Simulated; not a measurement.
# LaF6Ti, a composed functional: a self-consistent calculation at fixed positions

Program: an electronic-structure code (development build), plane waves with its own PAW datasets. The cell is a known structure type with other elements put in, at an estimated volume. It was generated, and needn't be a real material.

## Input

Lengths are in Å, energies in eV and positions fractional. Keys for the starting density, mixing and convergence are left out.

```yaml
crystal:
  lattice:
    - [2.909114, 1.679573, 4.750561]
    - [-2.909114, 1.679573, 4.750561]
    - [-2.909114, -5.03873, 0.0]
  atoms:
    - { symbol: La, position: [0.0, 0.5, 0.5] }
    - { symbol: F, position: [0.468, 0.724, 0.234] }
    - { symbol: F, position: [0.958, 0.234, 0.724] }
    - { symbol: F, position: [0.958, 0.234, 0.234] }
    - { symbol: F, position: [0.532, 0.276, 0.766] }
    - { symbol: F, position: [0.042, 0.766, 0.766] }
    - { symbol: F, position: [0.042, 0.766, 0.276] }
    - { symbol: Ti, position: [0.0, 0.0, 0.0] }
kpoints:
  mp_grid: { grid: [3, 2, 2], shift: [0, 0, 0] }
magnetization:
  spin_polarized: false
scf:
  occupations: { method: gaussian, width: 0.0366 }
hamiltonian:
  pseudopotentials: { kind: paw }
  xc:
    exchange: pbe
    correlation: pbe
    exx: { coeff: 0.409, omega: 0.238 }
basis:
  ecutwfc: 420
```

## Result

The hybrid ran on the mesh above. Its free energy and density were then corrected to a 5×4×4 mesh, by adding the change that a PBE run showed between the two meshes.

- Free energy: -13616.6507 eV per cell, -1702.0813 eV per atom (its zero depends on the PAW datasets)
- Valence electrons: 65
- k-points at the start of the run: 8
- Spin: not polarised

Electrons near each atom are the smooth valence density's integral over a sphere (radii in Å: La 1.40, F 0.96, Ti 1.40). The spheres may overlap, only waves up to 11 Å⁻¹ are summed, and the values aren't ionic charges.

| Atom | Electrons |
|---|---|
| La 1 | 8.41 |
| F 2 | 6.85 |
| F 3 | 6.84 |
| F 4 | 6.84 |
| F 5 | 6.85 |
| F 6 | 6.84 |
| F 7 | 6.84 |
| Ti 8 | 11.71 |

Long-wave Fourier components of the smooth valence density, as its integral over the cell times exp(-iG·r), in electrons:

| h k l | d, Å | Re | Im |
|---|---|---|---|
| 0 1 0 | 4.751 | 2.81 | 0.00 |
| 1 0 -1 | 4.751 | 2.81 | 0.00 |
| 0 0 1 | 4.751 | 2.80 | 0.00 |
| 1 1 0 | 4.751 | 16.3 | 0.00 |
| 0 1 1 | 4.114 | 26.6 | 0.00 |
| 1 1 -1 | 4.114 | 26.6 | 0.00 |
| 1 0 0 | 4.114 | 26.6 | 0.00 |
| 1 -1 -1 | 2.909 | 0.02 | 0.00 |
| 0 1 -1 | 2.909 | 0.02 | 0.00 |
| 1 2 0 | 2.909 | 0.58 | 0.00 |
| 2 1 -1 | 2.909 | 0.59 | 0.00 |
| 1 1 1 | 2.909 | 0.59 | 0.00 |
| 1 -1 -2 | 2.481 | -0.22 | 0.00 |
| 1 -1 0 | 2.481 | -0.19 | 0.00 |

This state isn't known to be the ground state.
